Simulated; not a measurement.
# O8Be6Sr2, r2SCAN: a self-consistent calculation at fixed positions

Program: an electronic-structure code (development build), plane waves with its own PAW datasets. The cell is disordered. It was generated, and needn't be a real material.

## Input

Lengths are in Å, energies in eV and positions fractional. Keys for the starting density, mixing and convergence are left out.

```yaml
crystal:
  lattice:
    - [5.720237, -1.094734, -1.332818]
    - [-0.292954, 5.852457, 0.134479]
    - [0.182981, -0.203681, 5.592143]
  atoms:
    - { symbol: O, position: [0.14435, 0.584173, 0.82259] }
    - { symbol: O, position: [0.875964, 0.429465, 0.901203] }
    - { symbol: Be, position: [0.729747, 0.948275, 0.137041] }
    - { symbol: Be, position: [0.030893, 0.242767, 0.716422] }
    - { symbol: O, position: [0.730987, 0.127903, 0.841046] }
    - { symbol: O, position: [0.414826, 0.739948, 0.008148] }
    - { symbol: O, position: [0.154176, 0.02263, 0.939649] }
    - { symbol: O, position: [0.982871, 0.796704, 0.085421] }
    - { symbol: O, position: [0.416376, 0.535097, 0.771463] }
    - { symbol: O, position: [0.421348, 0.279662, 0.938164] }
    - { symbol: Sr, position: [0.791944, 0.759032, 0.604137] }
    - { symbol: Sr, position: [0.18679, 0.481506, 0.313841] }
    - { symbol: Be, position: [0.394444, 0.982938, 0.637445] }
    - { symbol: Be, position: [0.667972, 0.569113, 0.064203] }
    - { symbol: Be, position: [0.363403, 0.970859, 0.241875] }
    - { symbol: Be, position: [0.670574, 0.269092, 0.290769] }
kpoints:
  mp_grid: { grid: [3, 3, 4], shift: [0.5, 0.0, 0.0] }
magnetization:
  spin_polarized: false
scf:
  occupations: { method: fermi_dirac, width: 0.0837 }
  lower_state_search: "off"
hamiltonian:
  pseudopotentials: { kind: paw }
  xc: r2scan
basis:
  ecutwfc: 500
```

## Result

- Free energy: -12199.1968 eV per cell, -762.4498 eV per atom (its zero depends on the PAW datasets)
- Energy extrapolated to zero smearing: -12199.1307 eV per cell
- Valence electrons: 80
- k-points at the start of the run: 19
- Spin: not polarised

Electrons near each atom are the smooth valence density's integral over a sphere (radii in Å: O 0.95, Be 1.31, Sr 1.40). The spheres may overlap, only waves up to 11 Å⁻¹ are summed, and the values aren't ionic charges.

| Atom | Electrons |
|---|---|
| O 1 | 5.51 |
| O 2 | 5.53 |
| Be 3 | 1.98 |
| Be 4 | 1.77 |
| O 5 | 5.56 |
| O 6 | 5.60 |
| O 7 | 5.49 |
| O 8 | 5.54 |
| O 9 | 5.54 |
| O 10 | 5.47 |
| Sr 11 | 8.11 |
| Sr 12 | 8.07 |
| Be 13 | 1.36 |
| Be 14 | 2.19 |
| Be 15 | 1.88 |
| Be 16 | 1.67 |

Long-wave Fourier components of the smooth valence density, as the integral over the cell of the density times exp(-iG·r), in electrons:

| h k l | d, Å | Re | Im |
|---|---|---|---|
| 1 0 0 | 5.696 | 3.69 | -5.03 |
| 0 1 0 | 5.685 | -10.1 | 7.67 |
| 0 0 1 | 5.492 | 22.7 | 14.8 |
| 1 -1 0 | 4.624 | -0.36 | 3.50 |
| 1 0 -1 | 4.403 | 4.61 | -3.43 |
| 0 1 -1 | 4.077 | -0.18 | 0.12 |
| 0 1 1 | 3.834 | 3.59 | -4.46 |
| 1 -1 -1 | 3.741 | -3.70 | -6.46 |
| 1 0 1 | 3.618 | -4.64 | -7.99 |
| 1 1 0 | 3.609 | 1.04 | 11.5 |
| 1 -1 1 | 3.364 | -5.41 | -5.20 |
| 1 1 -1 | 3.269 | 9.59 | -5.79 |
| 2 0 0 | 2.848 | -3.16 | 5.85 |
| 0 2 0 | 2.843 | 1.60 | -2.62 |

This state isn't known to be the ground state.
